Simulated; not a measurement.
# GeC3O3H4, PBE: a self-consistent calculation at fixed positions

Program: an electronic-structure code (development build), plane waves with its own PAW datasets. The system is an isolated atom, molecule or cluster in a periodic box.

## Input

Lengths are in Å, energies in eV and positions fractional. Keys for the starting density, mixing and convergence are left out.

```yaml
crystal:
  lattice:
    - [13.305933, 0.0, 0.0]
    - [0.0, 11.018406, 0.0]
    - [0.0, 0.0, 14.382359]
  atoms:
    - { symbol: Ge, position: [0.409694325, 0.426598788, 0.527884354] }
    - { symbol: C, position: [0.354646284, 0.408633911, 0.429979955] }
    - { symbol: O, position: [0.319330912, 0.385627097, 0.340536722] }
    - { symbol: C, position: [0.469615872, 0.471212926, 0.64294074] }
    - { symbol: O, position: [0.505515036, 0.586553775, 0.642217824] }
    - { symbol: C, position: [0.612177729, 0.591364201, 0.608935051] }
    - { symbol: O, position: [0.680669088, 0.614372903, 0.660553162] }
    - { symbol: H, position: [0.355846508, 0.438303666, 0.295431084] }
    - { symbol: H, position: [0.531675712, 0.40173814, 0.656418392] }
    - { symbol: H, position: [0.423224398, 0.466725517, 0.704568916] }
    - { symbol: H, position: [0.61405145, 0.553892972, 0.53851521] }
kpoints:
  mp_grid: { grid: [1, 1, 1], shift: [0.0, 0.0, 0.0] }
magnetization:
  spin_polarized: false
scf:
  occupations: { method: fermi_dirac }
  lower_state_search: "off"
hamiltonian:
  pseudopotentials: { kind: paw }
  xc: pbe
basis:
  ecutwfc: 420
```

## Result

- Free energy: -6804.8900 eV per cell, -618.6264 eV per atom (its zero depends on the PAW datasets)
- Energy extrapolated to zero smearing: -6804.8896 eV per cell
- Valence electrons: 48
- k-points at the start of the run: 1
- Spin: not polarised

Electrons near each atom are the smooth valence density's integral over a sphere (radii in Å: Ge 1.40, C 1.06, O 0.95, H 0.66). The spheres may overlap, only waves up to 11 Å⁻¹ are summed, and the values aren't ionic charges.

| Atom | Electrons |
|---|---|
| Ge 1 | 13.85 |
| C 2 | 4.31 |
| O 3 | 5.90 |
| C 4 | 4.74 |
| O 5 | 5.95 |
| C 6 | 5.10 |
| O 7 | 5.91 |
| H 8 | 0.97 |
| H 9 | 0.82 |
| H 10 | 0.88 |
| H 11 | 0.86 |

Long-wave Fourier components of the smooth valence density, as its integral over the cell times exp(-iG·r), in electrons:

| h k l | d, Å | Re | Im |
|---|---|---|---|
| 0 0 1 | 14.382 | -34.6 | 11.9 |
| 1 0 0 | 13.306 | -34.5 | -8.92 |
| 0 1 0 | 11.018 | -39.5 | -4.47 |
| 1 0 1 | 9.767 | 14.8 | -3.27 |
| 1 0 -1 | 9.767 | 36.3 | 19.5 |
| 0 1 1 | 8.747 | 19.4 | -5.43 |
| 0 1 -1 | 8.747 | 38.1 | 15.2 |
| 1 1 0 | 8.486 | 15.2 | 10.7 |
| 1 -1 0 | 8.486 | 42.7 | 4.71 |
| 1 1 1 | 7.309 | 0.59 | -1.25 |
| 1 1 -1 | 7.309 | -24.7 | -19.7 |
| 1 -1 1 | 7.309 | -28.0 | 7.11 |
| 1 -1 -1 | 7.309 | -34.1 | -14.0 |
| 0 0 2 | 7.191 | 7.34 | -15.2 |

This state isn't known to be the ground state.
